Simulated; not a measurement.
# FeSnAg2S4, PBE +U with spin-orbit coupling: a self-consistent calculation at fixed positions

Program: an electronic-structure code (development build), plane waves with its own PAW datasets. The cell is strained, with displaced atoms. It was generated, and needn't be a real material.

## Input

Lengths are in Å, energies in eV and positions fractional. Keys for the starting density, mixing and convergence are left out.

```yaml
crystal:
  lattice:
    - [0.039339, 5.788444, -0.03569]
    - [5.838261, 0.039339, -0.062888]
    - [2.99884, 2.947965, -5.638872]
  atoms:
    - { symbol: Fe, position: [0.99568, 0.001565, 0.004854], spin: 4, spin_axis: [0.42632, 0.41909, -0.80163] }
    - { symbol: Sn, position: [0.504308, 0.484526, 0.010231] }
    - { symbol: Ag, position: [0.254102, 0.732977, 0.507169] }
    - { symbol: Ag, position: [0.761362, 0.250974, 0.493595] }
    - { symbol: S, position: [0.379666, 0.370805, 0.728049] }
    - { symbol: S, position: [0.631067, 0.122383, 0.263084] }
    - { symbol: S, position: [0.901509, 0.893607, 0.739639] }
    - { symbol: S, position: [0.116478, 0.620043, 0.262616] }
kpoints:
  mp_grid: { grid: [4, 4, 3], shift: [0.5, 0.0, 0.5] }
magnetization:
  noncollinear: true
  spin_orbit: true
scf:
  occupations: { method: fermi_dirac, width: 0.0121 }
hamiltonian:
  pseudopotentials: { kind: paw_fr }
  xc: pbe
  hubbard:
    projectors: all-electron-ortho-atomic
    sites: [{ species: Fe, l: d, u_eff: 3.7 }]
basis:
  ecutwfc: 420
```

## Result

- Free energy: -29301.2243 eV per cell, -3662.6530 eV per atom (its zero depends on the PAW datasets)
- Energy extrapolated to zero smearing: -29301.2243 eV per cell
- Valence electrons: 92
- k-points at the start of the run: 48
- Spin: spinor wavefunctions
- Total spin moment of the cell: about (3.9, -0.8, 0.1) μB

Electrons near each atom are the smooth valence density's integral over a sphere (radii in Å: Fe 1.40, Sn 1.40, Ag 1.40, S 1.32). The spheres may overlap, only waves up to 11 Å⁻¹ are summed, and the values aren't ionic charges. The spin moments are the program's own, under a smooth weight round each atom that overlaps its neighbours', so an atom can show some of a neighbour's spin and they needn't add up to the total.

| Atom | Electrons | Spin moment (x, y, z), μB |
|---|---|---|
| Fe 1 | 15.03 | 3.30, -0.68, 0.06 |
| Sn 2 | 12.11 | 0.01, 0.00, 0.00 |
| Ag 3 | 18.20 | 0.03, -0.01, 0.00 |
| Ag 4 | 18.24 | 0.03, -0.01, 0.00 |
| S 5 | 5.38 | 0.05, -0.01, 0.00 |
| S 6 | 5.41 | 0.04, -0.01, 0.00 |
| S 7 | 5.34 | 0.05, -0.01, 0.00 |
| S 8 | 5.37 | 0.04, -0.01, 0.00 |

Eigenvalues of the Hubbard occupation matrices (spin and orbital together):

- Fe 1 3d: 0.06 0.08 0.09 0.15 0.96 0.99 0.99 0.99 1.00 1.00

Long-wave Fourier components of the smooth valence density, as its integral over the cell times exp(-iG·r), in electrons:

| h k l | d, Å | Re | Im |
|---|---|---|---|
| 0 0 1 | 5.588 | -9.41 | -1.07 |
| 0 1 1 | 5.220 | 3.80 | -0.09 |
| 1 0 1 | 5.165 | 4.40 | 1.29 |
| 0 1 0 | 5.129 | 1.36 | -1.82 |
| 1 0 0 | 5.114 | 4.19 | 0.44 |
| 1 1 1 | 4.138 | -7.14 | -0.16 |
| 1 -1 0 | 4.083 | -7.16 | 1.93 |
| 1 1 2 | 3.364 | 47.5 | -13.5 |
| 1 -1 -1 | 3.307 | 46.8 | -14.5 |
| 1 1 0 | 3.288 | 47.9 | 12.9 |
| 1 -1 1 | 3.287 | 47.2 | 7.85 |
| 0 1 2 | 3.171 | 3.29 | 0.01 |
| 1 0 2 | 3.150 | 0.84 | 1.33 |
| 1 0 -1 | 3.116 | 1.13 | 0.48 |

This state isn't known to be the ground state.
